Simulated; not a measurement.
# Nb3Ir3Ge3, r2SCAN +U: a self-consistent calculation at fixed positions

Program: an electronic-structure code (development build), plane waves with its own PAW datasets. The cell is a known structure type with other elements put in, then strained and with its atoms displaced. It was generated, and needn't be a real material.

## Input

Lengths are in Å, energies in eV and positions fractional. Keys for the starting density, mixing and convergence are left out.

```yaml
crystal:
  lattice:
    - [6.519598, 0.091912, -0.02305]
    - [-3.180201, 5.823648, 0.014991]
    - [-0.012797, 0.002222, 3.613712]
  atoms:
    - { symbol: Nb, position: [0.589924, 0.998135, 0.496611] }
    - { symbol: Nb, position: [0.415045, 0.414731, 0.50047] }
    - { symbol: Nb, position: [0.006896, 0.578028, 0.500978] }
    - { symbol: Ir, position: [0.260344, 0.998566, 0.004086] }
    - { symbol: Ir, position: [0.745249, 0.742611, 0.997665] }
    - { symbol: Ir, position: [0.000637, 0.257276, 0.979838] }
    - { symbol: Ge, position: [0.334797, 0.669045, 0.014231] }
    - { symbol: Ge, position: [0.666676, 0.335307, 0.008555] }
    - { symbol: Ge, position: [0.00562, 0.003245, 0.496158] }
kpoints:
  mp_grid: { grid: [3, 3, 5], shift: [0.0, 0.0, 0.5] }
magnetization:
  spin_polarized: false
scf:
  occupations: { method: gaussian, width: 0.0188 }
  lower_state_search: "off"
hamiltonian:
  pseudopotentials: { kind: paw }
  xc: r2scan
  hubbard:
    projectors: all-electron-ortho-atomic
    sites: [{ species: Nb, l: d, u_eff: 3.12 }]
basis:
  ecutwfc: 500
```

## Result

- Free energy: -62438.5196 eV per cell, -6937.6133 eV per atom (its zero depends on the PAW datasets)
- Energy extrapolated to zero smearing: -62438.5194 eV per cell
- Valence electrons: 132
- k-points at the start of the run: 23
- Spin: not polarised

Electrons near each atom are the smooth valence density's integral over a sphere (radii in Å: Nb 1.40, Ir 1.40, Ge 1.40). The spheres may overlap, only waves up to 11 Å⁻¹ are summed, and the values aren't ionic charges.

| Atom | Electrons |
|---|---|
| Nb 1 | 11.31 |
| Nb 2 | 11.32 |
| Nb 3 | 11.32 |
| Ir 4 | 16.33 |
| Ir 5 | 16.28 |
| Ir 6 | 16.34 |
| Ge 7 | 13.75 |
| Ge 8 | 13.70 |
| Ge 9 | 13.83 |

Eigenvalues of the Hubbard occupation matrices (for one spin):

- Nb 1 4d: 0.25 0.40 0.42 0.51 0.54
- Nb 2 4d: 0.28 0.41 0.46 0.49 0.52
- Nb 3 4d: 0.25 0.40 0.45 0.50 0.54

Long-wave Fourier components of the smooth valence density, as the integral over the cell of the density times exp(-iG·r), in electrons:

| h k l | d, Å | Re | Im |
|---|---|---|---|
| 0 1 0 | 5.868 | 5.35 | -0.25 |
| 1 0 0 | 5.766 | 5.55 | -0.59 |
| 1 -1 0 | 5.632 | 5.06 | 0.67 |
| 0 0 1 | 3.614 | 21.3 | -0.53 |
| 1 1 0 | 3.396 | 9.28 | -9.53 |
| 1 -2 0 | 3.314 | 9.94 | -8.34 |
| 2 -1 0 | 3.259 | 9.08 | 9.46 |
| 0 1 1 | 3.079 | -3.70 | 0.60 |
| 0 1 -1 | 3.075 | -6.63 | 0.77 |
| 1 0 -1 | 3.070 | -5.02 | -1.43 |
| 1 0 1 | 3.054 | -6.29 | 2.45 |
| 1 -1 -1 | 3.051 | -4.31 | -1.65 |
| 1 -1 1 | 3.032 | -6.64 | -0.28 |
| 0 2 0 | 2.934 | 3.50 | 0.49 |

This state isn't known to be the ground state.
